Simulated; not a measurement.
# Ce4Ni2Si6, a composed functional: a self-consistent calculation at fixed positions

Program: an electronic-structure code (development build), plane waves with its own PAW datasets. The cell is a known structure type with other elements put in, then strained and with its atoms displaced. It was generated, and needn't be a real material.

## Input

Lengths are in Å, energies in eV and positions fractional. Keys for the starting density, mixing and convergence are left out.

```yaml
crystal:
  lattice:
    - [8.118815, 0.001804, 0.033558]
    - [-4.057845, 6.679984, 0.011235]
    - [0.017379, 0.016752, 4.148099]
  atoms:
    - { symbol: Ce, position: [0.995837, 0.992025, 0.038546] }
    - { symbol: Ce, position: [0.50538, 0.002025, 0.998895] }
    - { symbol: Ce, position: [0.525626, 0.519098, 0.009254] }
    - { symbol: Ce, position: [0.989601, 0.483736, 0.017375] }
    - { symbol: Ni, position: [0.314645, 0.636922, 0.520195] }
    - { symbol: Ni, position: [0.669986, 0.350603, 0.491154] }
    - { symbol: Si, position: [0.166645, 0.304736, 0.545845] }
    - { symbol: Si, position: [0.831379, 0.178127, 0.550643] }
    - { symbol: Si, position: [0.671198, 0.808189, 0.48843] }
    - { symbol: Si, position: [0.818042, 0.631956, 0.506751] }
    - { symbol: Si, position: [0.147261, 0.831828, 0.511744] }
    - { symbol: Si, position: [0.348727, 0.18722, 0.491563] }
kpoints:
  mp_grid: { grid: [3, 3, 4], shift: [0.5, 0.5, 0.0] }
magnetization:
  spin_polarized: false
scf:
  occupations: { method: fermi_dirac }
  lower_state_search: "off"
hamiltonian:
  pseudopotentials: { kind: paw }
  xc:
    exchange: { pbe: { weight: 1.0, kappa: 0.45, mu: 0.2052 } }
    correlation: { pbe: { weight: 1.0, beta: 0.0589 } }
basis:
  ecutwfc: 420
```

## Result

- Free energy: -41659.2846 eV per cell, -3471.6070 eV per atom (its zero depends on the PAW datasets)
- Energy extrapolated to zero smearing: -41658.9441 eV per cell
- Valence electrons: 108
- k-points at the start of the run: 19
- Spin: not polarised

Electrons near each atom are the smooth valence density's integral over a sphere (radii in Å: Ce 1.40, Ni 1.38, Si 1.40). The spheres may overlap, only waves up to 11 Å⁻¹ are summed, and the values aren't ionic charges.

| Atom | Electrons |
|---|---|
| Ce 1 | 9.44 |
| Ce 2 | 9.33 |
| Ce 3 | 9.47 |
| Ce 4 | 9.42 |
| Ni 5 | 17.76 |
| Ni 6 | 18.37 |
| Si 7 | 3.87 |
| Si 8 | 3.63 |
| Si 9 | 3.70 |
| Si 10 | 4.52 |
| Si 11 | 3.60 |
| Si 12 | 3.83 |

Long-wave Fourier components of the smooth valence density, as its integral over the cell times exp(-iG·r), in electrons:

| h k l | d, Å | Re | Im |
|---|---|---|---|
| 1 0 0 | 6.939 | -11.7 | 2.72 |
| 1 -1 0 | 6.937 | -10.6 | -1.33 |
| 0 1 0 | 6.681 | -18.9 | -0.99 |
| 0 0 1 | 4.148 | -15.2 | -0.49 |
| 2 -1 0 | 4.059 | 26.7 | 2.06 |
| 1 1 0 | 3.905 | 25.6 | -0.22 |
| 1 -2 0 | 3.904 | 25.7 | -2.28 |
| 1 0 1 | 3.578 | 13.9 | 0.56 |
| 1 -1 1 | 3.564 | 7.33 | -0.96 |
| 1 -1 -1 | 3.556 | 13.4 | 2.65 |
| 1 0 -1 | 3.543 | 8.64 | 3.37 |
| 0 1 1 | 3.537 | 15.9 | 0.17 |
| 0 1 -1 | 3.511 | 18.3 | 2.43 |
| 2 0 0 | 3.470 | 0.03 | -3.13 |

This state isn't known to be the ground state.
